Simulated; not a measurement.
# I2Li2O4H8, PBE: a self-consistent calculation at fixed positions

Program: an electronic-structure code (development build), plane waves with its own PAW datasets. The cell is a slab in vacuum. It was generated, and needn't be a real material.

## Input

Lengths are in Å, energies in eV and positions fractional. Keys for the starting density, mixing and convergence are left out.

```yaml
crystal:
  lattice:
    - [6.888189, 0.0, 0.0]
    - [2.150837, -4.995441, 0.0]
    - [0.0, 0.0, 20.27962432]
  atoms:
    - { symbol: I, position: [0.533786, 0.227481, 0.59742157] }
    - { symbol: I, position: [0.052401, 0.730326, 0.46298631] }
    - { symbol: Li, position: [0.444869, 0.297385, 0.37516051] }
    - { symbol: Li, position: [0.655744, 0.698719, 0.38754916] }
    - { symbol: O, position: [0.155922, 0.952678, 0.62483949] }
    - { symbol: O, position: [0.439654, 0.003301, 0.43963856] }
    - { symbol: O, position: [0.928076, 0.565635, 0.62299965] }
    - { symbol: O, position: [0.663395, 0.382454, 0.43899763] }
    - { symbol: H, position: [0.095912, 0.942429, 0.58127713] }
    - { symbol: H, position: [0.500802, 0.011296, 0.48142959] }
    - { symbol: H, position: [0.25351, 0.035974, 0.61837608] }
    - { symbol: H, position: [0.343516, 0.913133, 0.4440254] }
    - { symbol: H, position: [0.007518, 0.529299, 0.58400682] }
    - { symbol: H, position: [0.58283, 0.415079, 0.47931724] }
    - { symbol: H, position: [0.791131, 0.696536, 0.60985893] }
    - { symbol: H, position: [0.807497, 0.256229, 0.45226775] }
kpoints:
  mp_grid: { grid: [3, 4, 1], shift: [0.0, 0.0, 0.0] }
magnetization:
  spin_polarized: false
scf:
  occupations: { method: fermi_dirac }
hamiltonian:
  pseudopotentials: { kind: paw }
  xc: pbe
basis:
  ecutwfc: 420
efield:
  axis: 3
  dipole_correction: true
```

## Result

- Free energy: -17834.5089 eV per cell, -1114.6568 eV per atom (its zero depends on the PAW datasets)
- Energy extrapolated to zero smearing: -17834.4206 eV per cell
- Valence electrons: 72
- k-points at the start of the run: 7
- Spin: not polarised

Electrons near each atom are the smooth valence density's integral over a sphere (radii in Å: I 1.40, Li 1.40, O 0.95, H 0.66). The spheres may overlap, only waves up to 11 Å⁻¹ are summed, and the values aren't ionic charges.

| Atom | Electrons |
|---|---|
| I 1 | 15.02 |
| I 2 | 15.08 |
| Li 3 | 2.54 |
| Li 4 | 2.79 |
| O 5 | 5.92 |
| O 6 | 6.03 |
| O 7 | 5.97 |
| O 8 | 6.00 |
| H 9 | 1.01 |
| H 10 | 1.07 |
| H 11 | 1.09 |
| H 12 | 1.03 |
| H 13 | 1.15 |
| H 14 | 1.05 |
| H 15 | 1.06 |
| H 16 | 0.96 |

Long-wave Fourier components of the smooth valence density, as its integral over the cell times exp(-iG·r), in electrons:

| h k l | d, Å | Re | Im |
|---|---|---|---|
| 0 0 1 | 20.280 | -60.9 | 7.39 |
| 0 0 2 | 10.140 | 33.4 | -8.18 |
| 0 0 3 | 6.760 | -2.92 | -0.19 |
| 1 0 0 | 6.327 | -3.78 | -0.05 |
| 1 0 1 | 6.040 | 3.44 | 1.09 |
| 1 0 -1 | 6.040 | 1.83 | -0.82 |
| 1 0 2 | 5.368 | -0.33 | -0.34 |
| 1 0 -2 | 5.368 | 1.32 | -0.63 |
| 0 0 4 | 5.070 | -17.9 | 14.3 |
| 1 1 0 | 4.998 | 1.03 | 19.0 |
| 0 1 0 | 4.995 | 1.63 | 0.29 |
| 1 1 1 | 4.853 | -4.28 | -18.0 |
| 1 1 -1 | 4.853 | 1.21 | -16.5 |
| 0 1 1 | 4.851 | 4.76 | 0.65 |

This state isn't known to be the ground state.
